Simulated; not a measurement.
# CoNb2O6, r2SCAN: a self-consistent calculation at fixed positions

Program: an electronic-structure code (development build), plane waves with its own PAW datasets. The cell is a known structure type with other elements put in, at an estimated volume. It was generated, and needn't be a real material.

## Input

Lengths are in Å, energies in eV and positions fractional. Keys for the starting density, mixing and convergence are left out.

```yaml
crystal:
  lattice:
    - [0.0, 3.625653, 0.0]
    - [4.783216, -1.812826, 0.0]
    - [2.515447, 0.0, -6.369522]
  atoms:
    - { symbol: Co, position: [0.0, 0.0, 0.0] }
    - { symbol: Nb, position: [0.8148, 0.6126, 0.6554] }
    - { symbol: Nb, position: [0.2022, 0.3874, 0.3446] }
    - { symbol: O, position: [0.673, 0.308, 0.89] }
    - { symbol: O, position: [0.365, 0.692, 0.11] }
    - { symbol: O, position: [0.978, 0.93, 0.723] }
    - { symbol: O, position: [0.048, 0.07, 0.277] }
    - { symbol: O, position: [0.708, 0.384, 0.436] }
    - { symbol: O, position: [0.324, 0.616, 0.564] }
kpoints:
  mp_grid: { grid: [5, 4, 3], shift: [0.0, 0.5, 0.5] }
magnetization:
  spin_polarized: false
scf:
  occupations: { method: methfessel_paxton, width: 0.2973 }
  lower_state_search: "off"
hamiltonian:
  pseudopotentials: { kind: paw }
  xc: r2scan
basis:
  ecutwfc: 500
```

## Result

- Free energy: -17674.1146 eV per cell, -1963.7905 eV per atom (its zero depends on the PAW datasets)
- Energy extrapolated to zero smearing: -17674.0993 eV per cell
- Valence electrons: 79
- k-points at the start of the run: 30
- Spin: not polarised

Electrons near each atom are the smooth valence density's integral over a sphere (radii in Å: Co 1.39, Nb 1.40, O 0.95). The spheres may overlap, only waves up to 11 Å⁻¹ are summed, and the values aren't ionic charges.

| Atom | Electrons |
|---|---|
| Co 1 | 16.16 |
| Nb 2 | 12.97 |
| Nb 3 | 12.97 |
| O 4 | 5.81 |
| O 5 | 5.81 |
| O 6 | 5.84 |
| O 7 | 5.84 |
| O 8 | 5.94 |
| O 9 | 5.94 |

Long-wave Fourier components of the smooth valence density, as its integral over the cell times exp(-iG·r), in electrons:

| h k l | d, Å | Re | Im |
|---|---|---|---|
| 0 0 1 | 6.370 | -0.07 | 0.00 |
| 0 1 1 | 4.506 | 14.2 | 0.00 |
| 0 1 0 | 4.449 | -1.48 | 0.00 |
| 1 0 0 | 3.358 | 18.7 | -0.03 |
| 1 -1 0 | 3.358 | 18.7 | -0.03 |
| 0 1 2 | 3.206 | 26.3 | 0.00 |
| 0 0 2 | 3.185 | 6.90 | 0.00 |
| 1 0 1 | 3.156 | -6.76 | 1.43 |
| 1 -1 -1 | 3.156 | -6.76 | 1.43 |
| 0 1 -1 | 3.145 | 29.4 | 0.00 |
| 1 0 -1 | 2.814 | 20.3 | -0.50 |
| 1 -1 1 | 2.814 | 20.3 | -0.50 |
| 1 0 2 | 2.489 | -1.71 | 1.72 |
| 1 -1 -2 | 2.489 | -1.71 | 1.72 |

This state isn't known to be the ground state.
